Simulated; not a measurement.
# BBi, r2SCAN: a self-consistent calculation at fixed positions

Program: an electronic-structure code (development build), plane waves with its own PAW datasets. The system is an isolated atom, molecule or cluster in a periodic box.

## Input

Lengths are in Å, energies in eV and positions fractional. Keys for the starting density, mixing and convergence are left out.

```yaml
crystal:
  lattice:
    - [10.511945, 0.0, 0.0]
    - [0.0, 12.749482, 0.0]
    - [0.0, 0.0, 10.132966]
  atoms:
    - { symbol: B, position: [0.48253887, 0.405045209, 0.49725071], spin: 1.0 }
    - { symbol: Bi, position: [0.51746113, 0.594954791, 0.50274929], spin: 1.0 }
kpoints:
  mp_grid: { grid: [1, 1, 1], shift: [0.0, 0.0, 0.0] }
magnetization:
  spin_polarized: true
scf:
  occupations: { method: gaussian, width: 0.0227 }
hamiltonian:
  pseudopotentials: { kind: paw }
  xc: r2scan
basis:
  ecutwfc: 500
```

## Result

- Free energy: -12560.9509 eV per cell, -6280.4754 eV per atom (its zero depends on the PAW datasets)
- Energy extrapolated to zero smearing: -12560.9509 eV per cell
- Valence electrons: 18
- k-points at the start of the run: 1
- Spin: collinear
- Total spin moment of the cell: about 2.0 μB

Electrons near each atom are the smooth valence density's integral over a sphere (radii in Å: B 1.15, Bi 1.40). The spheres may overlap, only waves up to 11 Å⁻¹ are summed, and the values aren't ionic charges. The spin moments are the program's own, from other spheres that don't overlap.

| Atom | Electrons | Spin moment, μB |
|---|---|---|
| B 1 | 2.00 | 0.58 |
| Bi 2 | 12.71 | 0.20 |

Long-wave Fourier components of the smooth valence density, as its integral over the cell times exp(-iG·r), in electrons:

| h k l | d, Å | Re | Im |
|---|---|---|---|
| 0 1 0 | 12.749 | -14.3 | 6.42 |
| 1 0 0 | 10.512 | -16.7 | 1.22 |
| 0 0 1 | 10.133 | -16.7 | 0.19 |
| 1 1 0 | 8.111 | 12.3 | -7.01 |
| 1 -1 0 | 8.111 | 14.3 | 5.04 |
| 0 1 1 | 7.933 | 13.1 | -6.19 |
| 0 1 -1 | 7.933 | 13.5 | -5.89 |
| 1 0 1 | 7.295 | 15.7 | -1.34 |
| 1 0 -1 | 7.295 | 15.5 | -0.97 |
| 0 2 0 | 6.375 | 5.74 | -9.57 |
| 1 1 1 | 6.332 | -11.4 | 6.78 |
| 1 1 -1 | 6.332 | -11.6 | 6.45 |
| 1 -1 1 | 6.332 | -13.6 | -4.63 |
| 1 -1 -1 | 6.332 | -13.1 | -4.89 |

This state isn't known to be the ground state.
